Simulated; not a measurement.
# Fe2Cl2O2, PBE +U: a self-consistent calculation at fixed positions

Program: an electronic-structure code (development build), plane waves with its own PAW datasets. The cell matches entry 2106381 of the Crystallography Open Database, at 0.972 times its volume per atom.

## Input

Lengths are in Å, energies in eV and positions fractional. Keys for the starting density, mixing and convergence are left out.

```yaml
crystal:
  lattice:
    - [3.74375077, 0.0, 0.0]
    - [0.0, 7.841078, 0.0]
    - [0.0, 0.0, 3.27033467]
  atoms:
    - { symbol: Fe, position: [0.25, 0.11568, 0.75], spin: 4.0 }
    - { symbol: Fe, position: [0.75, 0.88432, 0.25], spin: -4.0 }
    - { symbol: Cl, position: [0.25, 0.33003, 0.25], spin: 0.0 }
    - { symbol: Cl, position: [0.75, 0.66997, 0.75], spin: 0.0 }
    - { symbol: O, position: [0.25, 0.95168, 0.25], spin: 0.0 }
    - { symbol: O, position: [0.75, 0.04832, 0.75], spin: 0.0 }
kpoints:
  mp_grid: { grid: [5, 3, 6], shift: [0.0, 0.5, 0.0] }
magnetization:
  spin_polarized: true
scf:
  occupations: { method: fermi_dirac }
hamiltonian:
  pseudopotentials: { kind: paw }
  xc: pbe
  hubbard:
    projectors: all-electron-ortho-atomic
    sites: [{ species: Fe, l: d, u: 2.27, j: 0.51 }]
basis:
  ecutwfc: 420
```

## Result

- Free energy: -12254.1087 eV per cell, -2042.3515 eV per atom (its zero depends on the PAW datasets)
- Energy extrapolated to zero smearing: -12254.0994 eV per cell
- Valence electrons: 58
- k-points at the start of the run: 24
- Spin: collinear
- Total spin moment of the cell: about 0.0 μB

Electrons near each atom are the smooth valence density's integral over a sphere (radii in Å: Fe 1.40, Cl 1.28, O 0.95). The spheres may overlap, only waves up to 11 Å⁻¹ are summed, and the values aren't ionic charges. The spin moments are the program's own, from other spheres that don't overlap.

| Atom | Electrons | Spin moment, μB |
|---|---|---|
| Fe 1 | 15.77 | 3.69 |
| Fe 2 | 15.77 | -3.69 |
| Cl 3 | 6.25 | 0.20 |
| Cl 4 | 6.25 | -0.20 |
| O 5 | 5.75 | -0.03 |
| O 6 | 5.75 | 0.03 |

Long-wave Fourier components of the smooth valence density, as its integral over the cell times exp(-iG·r), in electrons:

| h k l | d, Å | Re | Im |
|---|---|---|---|
| 0 1 0 | 7.841 | 27.2 | 0.00 |
| 0 2 0 | 3.921 | 6.24 | 0.00 |
| 1 1 0 | 3.378 | -20.0 | 0.00 |
| 1 -1 0 | 3.378 | 20.0 | 0.00 |
| 0 1 1 | 3.018 | 11.3 | 0.00 |
| 0 1 -1 | 3.018 | -11.3 | 0.00 |
| 1 2 0 | 2.708 | -11.3 | 0.00 |
| 1 -2 0 | 2.708 | 11.3 | 0.00 |
| 0 3 0 | 2.614 | -1.25 | 0.00 |
| 0 2 1 | 2.511 | 28.7 | 0.00 |
| 0 2 -1 | 2.511 | -28.7 | 0.00 |
| 1 0 1 | 2.463 | 7.12 | 0.00 |
| 1 0 -1 | 2.463 | -7.12 | 0.00 |
| 1 1 1 | 2.350 | 9.37 | 0.00 |

This state isn't known to be the ground state.
